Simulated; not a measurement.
# CeSi, HSE06: a self-consistent calculation at fixed positions

Program: an electronic-structure code (development build), plane waves with its own PAW datasets. The cell is a known structure type with other elements put in, then strained and with its atoms displaced. It was generated, and needn't be a real material.

## Input

Lengths are in Å, energies in eV and positions fractional. Keys for the starting density, mixing and convergence are left out.

```yaml
crystal:
  lattice:
    - [3.461919, 0.003802, -0.013586]
    - [0.003802, 3.48827, 0.023686]
    - [-0.013586, 0.023686, 3.47824]
  atoms:
    - { symbol: Ce, position: [0.035845, 0.934366, 0.983172], spin: 1.0 }
    - { symbol: Si, position: [0.483893, 0.518078, 0.529388] }
kpoints:
  mp_grid: { grid: [5, 5, 5], shift: [0, 0, 0] }
magnetization:
  spin_polarized: true
scf:
  occupations: { method: fermi_dirac }
hamiltonian:
  pseudopotentials: { kind: paw }
  xc: hse06
basis:
  ecutwfc: 420
```

## Result

- Free energy: -7215.5387 eV per cell, -3607.7694 eV per atom (its zero depends on the PAW datasets)
- Energy extrapolated to zero smearing: -7215.5144 eV per cell
- Valence electrons: 16
- k-points at the start of the run: 63
- Spin: collinear
- Total spin moment of the cell: about 0.4 μB

Electrons near each atom are the smooth valence density's integral over a sphere (radii in Å: Ce 1.40, Si 1.40). The spheres may overlap, only waves up to 11 Å⁻¹ are summed, and the values aren't ionic charges. The spin moments are the program's own, from other spheres that don't overlap.

| Atom | Electrons | Spin moment, μB |
|---|---|---|
| Ce 1 | 9.53 | 0.74 |
| Si 2 | 3.45 | -0.17 |

Long-wave Fourier components of the smooth valence density, as its integral over the cell times exp(-iG·r), in electrons:

| h k l | d, Å | Re | Im |
|---|---|---|---|
| 0 1 0 | 3.488 | 3.62 | 2.56 |
| 0 0 1 | 3.478 | 4.08 | 0.94 |
| 1 0 0 | 3.462 | 3.92 | -1.48 |
| 0 1 1 | 2.480 | 3.10 | 1.33 |
| 1 0 -1 | 2.463 | 3.26 | -0.81 |
| 1 1 0 | 2.460 | 3.43 | 0.54 |
| 1 -1 0 | 2.454 | 2.82 | -1.63 |
| 0 1 -1 | 2.446 | 3.27 | 0.91 |
| 1 0 1 | 2.444 | 3.36 | -0.38 |
| 1 -1 -1 | 2.020 | 1.32 | -1.12 |
| 1 1 1 | 2.012 | 1.59 | 0.46 |
| 1 1 -1 | 2.005 | 1.63 | 0.14 |
| 1 -1 1 | 1.991 | 1.42 | -0.79 |
| 0 2 0 | 1.744 | 0.21 | 0.42 |

This state isn't known to be the ground state. A hybrid can settle in a wrong state on a partly filled d or f shell, so these values are doubtful.
